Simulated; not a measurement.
# VF6Cs2Tl, r2SCAN: a self-consistent calculation at fixed positions

Program: an electronic-structure code (development build), plane waves with its own PAW datasets. The cell is strained, with displaced atoms. It was generated, and needn't be a real material.

## Input

Lengths are in Å, energies in eV and positions fractional. Keys for the starting density, mixing and convergence are left out.

```yaml
crystal:
  lattice:
    - [0.13451, 4.664587, 4.6267]
    - [4.817452, 0.146174, 4.615036]
    - [4.841573, 4.677044, 0.122053]
  atoms:
    - { symbol: V, position: [0.989705, 0.012956, 0.989359] }
    - { symbol: F, position: [0.765529, 0.19973, 0.232432] }
    - { symbol: F, position: [0.224765, 0.774671, 0.192078] }
    - { symbol: F, position: [0.246479, 0.772508, 0.766831] }
    - { symbol: F, position: [0.78164, 0.227212, 0.794371] }
    - { symbol: F, position: [0.219729, 0.203041, 0.750732] }
    - { symbol: F, position: [0.782621, 0.777956, 0.259381] }
    - { symbol: Cs, position: [0.22797, 0.274521, 0.25364] }
    - { symbol: Cs, position: [0.743755, 0.761937, 0.723739] }
    - { symbol: Tl, position: [0.475794, 0.502002, 0.54363] }
kpoints:
  mp_grid: { grid: [4, 4, 4], shift: [0.5, 0.5, 0.0] }
magnetization:
  spin_polarized: false
scf:
  occupations: { method: fermi_dirac }
  lower_state_search: "off"
hamiltonian:
  pseudopotentials: { kind: paw }
  xc: r2scan
basis:
  ecutwfc: 500
```

## Result

- Free energy: -30616.1774 eV per cell, -3061.6177 eV per atom (its zero depends on the PAW datasets)
- Energy extrapolated to zero smearing: -30616.0031 eV per cell
- Valence electrons: 86
- k-points at the start of the run: 32
- Spin: not polarised

Electrons near each atom are the smooth valence density's integral over a sphere (radii in Å: V 1.40, F 0.96, Cs 1.40, Tl 1.40). The spheres may overlap, only waves up to 11 Å⁻¹ are summed, and the values aren't ionic charges.

| Atom | Electrons |
|---|---|
| V 1 | 12.56 |
| F 2 | 6.70 |
| F 3 | 6.71 |
| F 4 | 6.71 |
| F 5 | 6.75 |
| F 6 | 6.74 |
| F 7 | 6.72 |
| Cs 8 | 6.68 |
| Cs 9 | 6.69 |
| Tl 10 | 11.19 |

Long-wave Fourier components of the smooth valence density, as its integral over the cell times exp(-iG·r), in electrons:

| h k l | d, Å | Re | Im |
|---|---|---|---|
| 1 1 1 | 5.510 | 15.7 | 2.28 |
| 0 0 1 | 5.317 | 4.91 | 3.49 |
| 1 0 0 | 5.306 | 6.87 | -0.91 |
| 0 1 0 | 5.283 | 7.97 | -0.20 |
| 0 1 1 | 4.759 | 21.7 | -2.67 |
| 1 0 1 | 4.594 | 23.2 | -2.77 |
| 1 1 0 | 4.558 | 22.8 | 1.13 |
| 1 1 2 | 3.362 | 13.4 | -2.46 |
| 1 2 1 | 3.330 | 15.8 | -3.86 |
| 2 1 1 | 3.283 | 15.4 | 2.15 |
| 1 0 -1 | 3.255 | 11.0 | 2.66 |
| 1 -1 0 | 3.252 | 12.3 | 4.61 |
| 0 1 -1 | 3.190 | 12.2 | -0.12 |
| 1 2 2 | 2.903 | 7.00 | 2.72 |

This state isn't known to be the ground state.
